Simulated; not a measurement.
# C2PtRb2, a composed functional: a self-consistent calculation at fixed positions

Program: an electronic-structure code (development build), plane waves with its own PAW datasets. The cell matches entry 1526414 of the Crystallography Open Database, at 0.984 times its volume per atom.

## Input

Lengths are in Å, energies in eV and positions fractional. Keys for the starting density, mixing and convergence are left out.

```yaml
crystal:
  lattice:
    - [5.33985, 0.0, 0.0]
    - [-2.669925, 4.624449, 0.0]
    - [0.0, 0.0, 5.196329]
  atoms:
    - { symbol: C, position: [0.0, 0.0, 0.3794] }
    - { symbol: C, position: [0.0, 0.0, 0.6206] }
    - { symbol: Pt, position: [0.0, 0.0, 0.0] }
    - { symbol: Rb, position: [0.3333, 0.6667, 0.2758] }
    - { symbol: Rb, position: [0.6667, 0.3333, 0.7242] }
kpoints:
  mp_grid: { grid: [4, 4, 4], shift: [0.0, 0.0, 0.0] }
magnetization:
  spin_polarized: false
scf:
  occupations: { method: fermi_dirac, width: 0.0431 }
  lower_state_search: "off"
hamiltonian:
  pseudopotentials: { kind: paw }
  xc: { exchange: b88, correlation: vwn5 }
basis:
  ecutwfc: 420
```

## Result

- Free energy: -19816.0070 eV per cell, -3963.2014 eV per atom (its zero depends on the PAW datasets)
- Energy extrapolated to zero smearing: -19816.0070 eV per cell
- Valence electrons: 44
- k-points at the start of the run: 24
- Spin: not polarised

Electrons near each atom are the smooth valence density's integral over a sphere (radii in Å: C 1.06, Pt 1.40, Rb 1.40). The spheres may overlap, only waves up to 11 Å⁻¹ are summed, and the values aren't ionic charges.

| Atom | Electrons |
|---|---|
| C 1 | 4.41 |
| C 2 | 4.41 |
| Pt 3 | 17.34 |
| Rb 4 | 7.49 |
| Rb 5 | 7.49 |

Long-wave Fourier components of the smooth valence density, as its integral over the cell times exp(-iG·r), in electrons:

| h k l | d, Å | Re | Im |
|---|---|---|---|
| 0 0 1 | 5.196 | 8.12 | 0.00 |
| 1 0 0 | 4.624 | 14.9 | 0.00 |
| 0 1 0 | 4.624 | 14.9 | 0.00 |
| 1 -1 0 | 4.624 | 14.9 | 0.00 |
| 0 1 1 | 3.454 | 17.6 | 0.00 |
| 0 1 -1 | 3.454 | 0.64 | 0.00 |
| 1 0 1 | 3.454 | 0.64 | 0.00 |
| 1 0 -1 | 3.454 | 17.6 | 0.00 |
| 1 -1 1 | 3.454 | 17.6 | 0.00 |
| 1 -1 -1 | 3.454 | 0.64 | 0.00 |
| 1 1 0 | 2.670 | 20.7 | 0.00 |
| 2 -1 0 | 2.670 | 20.7 | 0.00 |
| 1 -2 0 | 2.670 | 20.7 | 0.00 |
| 0 0 2 | 2.598 | 3.34 | 0.00 |

This state isn't known to be the ground state.
